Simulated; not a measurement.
# HfCaCl8, PBE: a self-consistent calculation at fixed positions

Program: an electronic-structure code (development build), plane waves with its own PAW datasets. The cell is a crystal's, with a point defect. It was generated, and needn't be a real material.

## Input

Lengths are in Å, energies in eV and positions fractional. Keys for the starting density, mixing and convergence are left out.

```yaml
crystal:
  lattice:
    - [6.40512, -0.073043, -0.09716]
    - [-0.085165, 7.1627, -0.141368]
    - [-2.138621, -0.088943, 6.092774]
  atoms:
    - { symbol: Hf, position: [0.488837, 0.335339, 0.251699] }
    - { symbol: Ca, position: [0.501922, 0.660207, 0.754068] }
    - { symbol: Cl, position: [0.271701, 0.6044, 0.00023] }
    - { symbol: Cl, position: [0.721713, 0.603457, 0.49046] }
    - { symbol: Cl, position: [0.725134, 0.393542, 0.994267] }
    - { symbol: Cl, position: [0.275774, 0.396747, 0.49738] }
    - { symbol: Cl, position: [0.242731, 0.140415, 0.020026] }
    - { symbol: Cl, position: [0.75778, 0.132405, 0.478818] }
    - { symbol: Cl, position: [0.765322, 0.859808, 0.978627] }
    - { symbol: Cl, position: [0.247758, 0.860075, 0.520322] }
kpoints:
  mp_grid: { grid: [3, 3, 3], shift: [0.5, 0.5, 0.0] }
magnetization:
  spin_polarized: true
scf:
  occupations: { method: methfessel_paxton, width: 0.0423 }
hamiltonian:
  pseudopotentials: { kind: paw }
  xc: pbe
total_charge: -1
basis:
  ecutwfc: 420
```

## Result

- Free energy: -26184.6858 eV per cell, -2618.4686 eV per atom (its zero depends on the PAW datasets)
- Energy extrapolated to zero smearing: -26184.6859 eV per cell
- Valence electrons: 93
- k-points at the start of the run: 14
- Spin: collinear
- Total spin moment of the cell: about 1.0 μB

Electrons near each atom are the smooth valence density's integral over a sphere (radii in Å: Hf 1.40, Ca 1.40, Cl 1.28). The spheres may overlap, only waves up to 11 Å⁻¹ are summed, and the values aren't ionic charges. The spin moments are the program's own, from other spheres that don't overlap.

| Atom | Electrons | Spin moment, μB |
|---|---|---|
| Hf 1 | 24.08 | 0.00 |
| Ca 2 | 9.04 | 0.00 |
| Cl 3 | 6.26 | 0.05 |
| Cl 4 | 6.28 | 0.05 |
| Cl 5 | 6.23 | 0.09 |
| Cl 6 | 6.30 | 0.04 |
| Cl 7 | 6.36 | 0.01 |
| Cl 8 | 6.24 | 0.03 |
| Cl 9 | 6.21 | 0.23 |
| Cl 10 | 6.17 | 0.26 |

Long-wave Fourier components of the smooth valence density, as its integral over the cell times exp(-iG·r), in electrons:

| h k l | d, Å | Re | Im |
|---|---|---|---|
| 0 1 0 | 7.157 | -20.4 | -12.8 |
| 0 0 1 | 6.056 | -0.04 | -14.9 |
| 1 0 0 | 6.009 | -33.6 | -1.51 |
| 1 0 -1 | 5.275 | 2.35 | -14.2 |
| 0 1 -1 | 4.714 | 26.4 | -6.86 |
| 1 -1 0 | 4.683 | 19.6 | -11.0 |
| 0 1 1 | 4.537 | -26.3 | 7.09 |
| 1 1 0 | 4.525 | 16.6 | 12.9 |
| 1 1 -1 | 4.253 | -27.4 | 5.24 |
| 1 -1 -1 | 4.240 | 25.8 | 7.99 |
| 1 0 1 | 3.676 | -0.83 | 12.7 |
| 0 2 0 | 3.579 | -10.4 | 10.9 |
| 1 -1 1 | 3.332 | -17.6 | -7.48 |
| 1 1 1 | 3.212 | 18.6 | -4.66 |

This state isn't known to be the ground state.
